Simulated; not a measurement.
# La3Br3Ga, PBE: a self-consistent calculation at fixed positions

Program: an electronic-structure code (development build), plane waves with its own PAW datasets. The cell matches entry 1532436 of the Crystallography Open Database, at 0.981 times its volume per atom.

## Input

Lengths are in Å, energies in eV and positions fractional. Keys for the starting density, mixing and convergence are left out.

```yaml
crystal:
  lattice:
    - [6.037109, 0.0, 0.0]
    - [0.0, 6.037109, 0.0]
    - [0.0, 0.0, 6.037109]
  atoms:
    - { symbol: La, position: [0.5, 0.5, 0.0] }
    - { symbol: La, position: [0.0, 0.5, 0.5] }
    - { symbol: La, position: [0.5, 0.0, 0.5] }
    - { symbol: Br, position: [0.5, 0.0, 0.0] }
    - { symbol: Br, position: [0.0, 0.5, 0.0] }
    - { symbol: Br, position: [0.0, 0.0, 0.5] }
    - { symbol: Ga, position: [0.5, 0.5, 0.5] }
kpoints:
  mp_grid: { grid: [3, 3, 3], shift: [0.5, 0.5, 0.5] }
magnetization:
  spin_polarized: false
scf:
  occupations: { method: fermi_dirac }
  lower_state_search: "off"
hamiltonian:
  pseudopotentials: { kind: paw }
  xc: pbe
basis:
  ecutwfc: 420
```

## Result

- Free energy: -30892.5570 eV per cell, -4413.2224 eV per atom (its zero depends on the PAW datasets)
- Energy extrapolated to zero smearing: -30892.4823 eV per cell
- Valence electrons: 67
- k-points at the start of the run: 4
- Spin: not polarised

Electrons near each atom are the smooth valence density's integral over a sphere (radii in Å: La 1.40, Br 1.40, Ga 1.40). The spheres may overlap, only waves up to 11 Å⁻¹ are summed, and the values aren't ionic charges.

| Atom | Electrons |
|---|---|
| La 1 | 8.24 |
| La 2 | 8.24 |
| La 3 | 8.24 |
| Br 4 | 6.17 |
| Br 5 | 6.17 |
| Br 6 | 6.17 |
| Ga 7 | 12.17 |

Long-wave Fourier components of the smooth valence density, as its integral over the cell times exp(-iG·r), in electrons:

| h k l | d, Å | Re | Im |
|---|---|---|---|
| 0 0 1 | 6.037 | -14.6 | 0.00 |
| 0 1 0 | 6.037 | -14.6 | 0.00 |
| 1 0 0 | 6.037 | -14.6 | 0.00 |
| 0 1 1 | 4.269 | 0.06 | 0.00 |
| 0 1 -1 | 4.269 | 0.06 | 0.00 |
| 1 0 1 | 4.269 | 0.06 | 0.00 |
| 1 0 -1 | 4.269 | 0.06 | 0.00 |
| 1 1 0 | 4.269 | 0.06 | 0.00 |
| 1 -1 0 | 4.269 | 0.06 | 0.00 |
| 1 1 1 | 3.486 | -5.68 | 0.00 |
| 1 1 -1 | 3.486 | -5.68 | 0.00 |
| 1 -1 1 | 3.486 | -5.68 | 0.00 |
| 1 -1 -1 | 3.486 | -5.68 | 0.00 |
| 0 0 2 | 3.019 | 29.9 | 0.00 |

This state isn't known to be the ground state.
